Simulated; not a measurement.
# Ba2O6NaGa, LDA with spin-orbit coupling: a self-consistent calculation at fixed positions

Program: an electronic-structure code (development build), plane waves with its own PAW datasets. The cell is a known structure type with other elements put in, then strained and with its atoms displaced. It was generated, and needn't be a real material.

## Input

Lengths are in Å, energies in eV and positions fractional. Keys for the starting density, mixing and convergence are left out.

```yaml
crystal:
  lattice:
    - [0.004806, 4.231297, 4.234574]
    - [4.239535, 0.000129, 4.23925]
    - [4.232808, 4.229247, 0.006856]
  atoms:
    - { symbol: Ba, position: [0.241841, 0.266096, 0.245645] }
    - { symbol: Ba, position: [0.751686, 0.748979, 0.747878] }
    - { symbol: O, position: [0.782886, 0.215812, 0.231849] }
    - { symbol: O, position: [0.225871, 0.794754, 0.199436] }
    - { symbol: O, position: [0.216416, 0.791096, 0.769017] }
    - { symbol: O, position: [0.775767, 0.21842, 0.783432] }
    - { symbol: O, position: [0.217839, 0.213902, 0.787759] }
    - { symbol: O, position: [0.768967, 0.7784, 0.234114] }
    - { symbol: Na, position: [0.489768, 0.512543, 0.502831] }
    - { symbol: Ga, position: [0.994778, 0.007078, 0.002319] }
kpoints:
  mp_grid: { grid: [4, 4, 4], shift: [0.5, 0.0, 0.5] }
magnetization:
  noncollinear: true
  spin_orbit: true
scf:
  occupations: { method: fermi_dirac }
hamiltonian:
  pseudopotentials: { kind: paw_fr }
  xc: lda
basis:
  ecutwfc: 420
```

## Result

- Free energy: -20073.0645 eV per cell, -2007.3065 eV per atom (its zero depends on the PAW datasets)
- Energy extrapolated to zero smearing: -20072.8422 eV per cell
- Valence electrons: 78
- k-points at the start of the run: 32
- Spin: spinor wavefunctions, with every site's spin moment under 0.01 μB

Electrons near each atom are the smooth valence density's integral over a sphere (radii in Å: Ba 1.40, O 0.95, Na 1.40, Ga 1.40). The spheres may overlap, only waves up to 11 Å⁻¹ are summed, and the values aren't ionic charges.

| Atom | Electrons |
|---|---|
| Ba 1 | 7.32 |
| Ba 2 | 7.32 |
| O 3 | 5.49 |
| O 4 | 5.51 |
| O 5 | 5.47 |
| O 6 | 5.49 |
| O 7 | 5.50 |
| O 8 | 5.47 |
| Na 9 | 8.50 |
| Ga 10 | 14.24 |

Long-wave Fourier components of the smooth valence density, as its integral over the cell times exp(-iG·r), in electrons:

| h k l | d, Å | Re | Im |
|---|---|---|---|
| 1 1 1 | 4.892 | 8.94 | -0.05 |
| 0 1 0 | 4.892 | 9.80 | 0.05 |
| 1 0 0 | 4.884 | 9.21 | -0.04 |
| 0 0 1 | 4.881 | 9.12 | 0.00 |
| 0 1 1 | 4.234 | 17.9 | -1.14 |
| 1 1 0 | 4.234 | 18.0 | -1.27 |
| 1 0 1 | 4.230 | 18.3 | -0.68 |
| 1 2 1 | 2.998 | 14.8 | -1.86 |
| 1 -1 0 | 2.993 | 15.0 | 1.77 |
| 2 1 1 | 2.993 | 14.6 | -0.15 |
| 1 1 2 | 2.992 | 14.7 | -1.53 |
| 0 1 -1 | 2.992 | 15.2 | -1.33 |
| 1 0 -1 | 2.990 | 14.5 | -0.52 |
| 0 2 1 | 2.555 | 1.72 | 0.31 |

A later search on this cell and these settings reached a state 34 meV per atom lower, so the state above isn't the ground state.
